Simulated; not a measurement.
# Pt3S3SeCs2, r2SCAN: a self-consistent calculation at fixed positions

Program: an electronic-structure code (development build), plane waves with its own PAW datasets. The cell is a crystal's, with a point defect. It was generated, and needn't be a real material.

## Input

Lengths are in Å, energies in eV and positions fractional. Keys for the starting density, mixing and convergence are left out.

```yaml
crystal:
  lattice:
    - [-5.299055, 0.021568, 3.05987]
    - [5.340571, -0.027094, 3.130428]
    - [-0.009712, 6.582364, 3.089268]
  atoms:
    - { symbol: Pt, position: [0.990369, 0.986703, 0.003822] }
    - { symbol: S, position: [0.725733, 0.042219, 0.226512] }
    - { symbol: S, position: [0.280891, 0.939245, 0.767174] }
    - { symbol: S, position: [0.949735, 0.281194, 0.771397] }
    - { symbol: Se, position: [0.039667, 0.719543, 0.242937] }
    - { symbol: Pt, position: [0.993685, 0.484658, 0.996565] }
    - { symbol: Pt, position: [0.502602, 0.987622, 0.003947] }
    - { symbol: Cs, position: [0.668295, 0.66328, 0.683421] }
    - { symbol: Cs, position: [0.355294, 0.350352, 0.309329] }
kpoints:
  mp_grid: { grid: [4, 4, 3], shift: [0.5, 0.5, 0.0] }
magnetization:
  spin_polarized: false
scf:
  occupations: { method: fermi_dirac }
  lower_state_search: "off"
hamiltonian:
  pseudopotentials: { kind: paw }
  xc: r2scan
basis:
  ecutwfc: 500
```

## Result

- Free energy: -57184.8003 eV per cell, -6353.8667 eV per atom (its zero depends on the PAW datasets)
- Energy extrapolated to zero smearing: -57184.8001 eV per cell
- Valence electrons: 106
- k-points at the start of the run: 24
- Spin: not polarised

Electrons near each atom are the smooth valence density's integral over a sphere (radii in Å: Pt 1.40, S 1.32, Se 1.40, Cs 1.40). The spheres may overlap, only waves up to 11 Å⁻¹ are summed, and the values aren't ionic charges.

| Atom | Electrons |
|---|---|
| Pt 1 | 17.41 |
| S 2 | 5.70 |
| S 3 | 5.52 |
| S 4 | 5.66 |
| Se 5 | 15.43 |
| Pt 6 | 17.29 |
| Pt 7 | 17.29 |
| Cs 8 | 6.70 |
| Cs 9 | 6.71 |

Long-wave Fourier components of the smooth valence density, as its integral over the cell times exp(-iG·r), in electrons:

| h k l | d, Å | Re | Im |
|---|---|---|---|
| 0 0 1 | 6.585 | 45.5 | -10.1 |
| 1 -1 0 | 5.319 | -15.6 | -6.70 |
| 0 1 0 | 4.992 | 13.3 | 10.8 |
| 0 1 1 | 4.971 | 24.2 | 1.69 |
| 1 0 1 | 4.938 | 13.2 | -6.65 |
| 1 0 0 | 4.927 | 24.3 | 0.21 |
| 1 -1 1 | 4.157 | -26.4 | 4.64 |
| 1 -1 -1 | 4.119 | -9.83 | -0.70 |
| 0 1 -1 | 3.412 | 7.20 | -0.26 |
| 0 1 2 | 3.392 | 17.8 | -9.95 |
| 1 0 2 | 3.391 | 7.10 | 3.51 |
| 1 0 -1 | 3.381 | 17.6 | 9.06 |
| 0 0 2 | 3.292 | 10.2 | -1.37 |
| 1 1 1 | 3.095 | 14.3 | -1.32 |

This state isn't known to be the ground state.
